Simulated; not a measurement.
# Sr2H2I2, a composed functional: a self-consistent calculation at fixed positions

Program: an electronic-structure code (development build), plane waves with its own PAW datasets. The cell is a known structure type with other elements put in, at an estimated volume, with no exact symmetry. It was generated, and needn't be a real material.

## Input

Lengths are in Å, energies in eV and positions fractional. Keys for the starting density, mixing and convergence are left out.

```yaml
crystal:
  lattice:
    - [4.52537805, 0.0952534, -0.16410819]
    - [0.0952534, 4.22672022, 0.06165382]
    - [-0.31725313, 0.11918796, 8.51509226]
  atoms:
    - { symbol: Sr, position: [0.038161, 0.464014, 0.19513] }
    - { symbol: Sr, position: [0.491497, 0.029419, 0.804969] }
    - { symbol: H, position: [0.036614, 0.04254, 0.992477] }
    - { symbol: H, position: [0.508529, 0.468244, 0.000336] }
    - { symbol: I, position: [0.03713, 0.540352, 0.70273] }
    - { symbol: I, position: [0.49189, 0.001603, 0.297233] }
kpoints:
  mp_grid: { grid: [4, 4, 2], shift: [0.0, 0.0, 0.0] }
magnetization:
  spin_polarized: false
scf:
  occupations: { method: fermi_dirac }
  lower_state_search: "off"
hamiltonian:
  pseudopotentials: { kind: paw }
  xc:
    exchange: { pbe: { weight: 1.0, kappa: 0.693, mu: 0.1172 } }
    correlation: { pbe: { weight: 1.0, beta: 0.0611 } }
basis:
  ecutwfc: 420
```

## Result

- Free energy: -21836.0448 eV per cell, -3639.3408 eV per atom (its zero depends on the PAW datasets)
- Energy extrapolated to zero smearing: -21836.0448 eV per cell
- Valence electrons: 56
- k-points at the start of the run: 20
- Spin: not polarised

Electrons near each atom are the smooth valence density's integral over a sphere (radii in Å: Sr 1.40, H 0.66, I 1.40). The spheres may overlap, only waves up to 11 Å⁻¹ are summed, and the values aren't ionic charges.

| Atom | Electrons |
|---|---|
| Sr 1 | 8.05 |
| Sr 2 | 8.03 |
| H 3 | 0.58 |
| H 4 | 0.58 |
| I 5 | 15.19 |
| I 6 | 15.20 |

Long-wave Fourier components of the smooth valence density, as its integral over the cell times exp(-iG·r), in electrons:

| h k l | d, Å | Re | Im |
|---|---|---|---|
| 0 0 1 | 8.495 | -1.20 | 0.05 |
| 1 0 0 | 4.513 | -0.55 | -5.90 |
| 0 0 2 | 4.247 | -29.2 | 0.09 |
| 0 1 0 | 4.222 | 0.45 | 0.05 |
| 1 0 -1 | 4.114 | -1.11 | -12.1 |
| 1 0 1 | 3.868 | 1.10 | 12.4 |
| 0 1 1 | 3.829 | -3.37 | -14.1 |
| 0 1 -1 | 3.735 | 3.11 | 9.78 |
| 1 0 -2 | 3.215 | 1.98 | 21.7 |
| 1 1 0 | 3.155 | -28.1 | 4.94 |
| 0 1 2 | 3.042 | 1.09 | 16.3 |
| 1 -1 0 | 3.016 | -27.4 | -0.02 |
| 1 1 -1 | 2.986 | 9.31 | -2.49 |
| 1 0 2 | 2.984 | -1.24 | -13.5 |

This state isn't known to be the ground state.
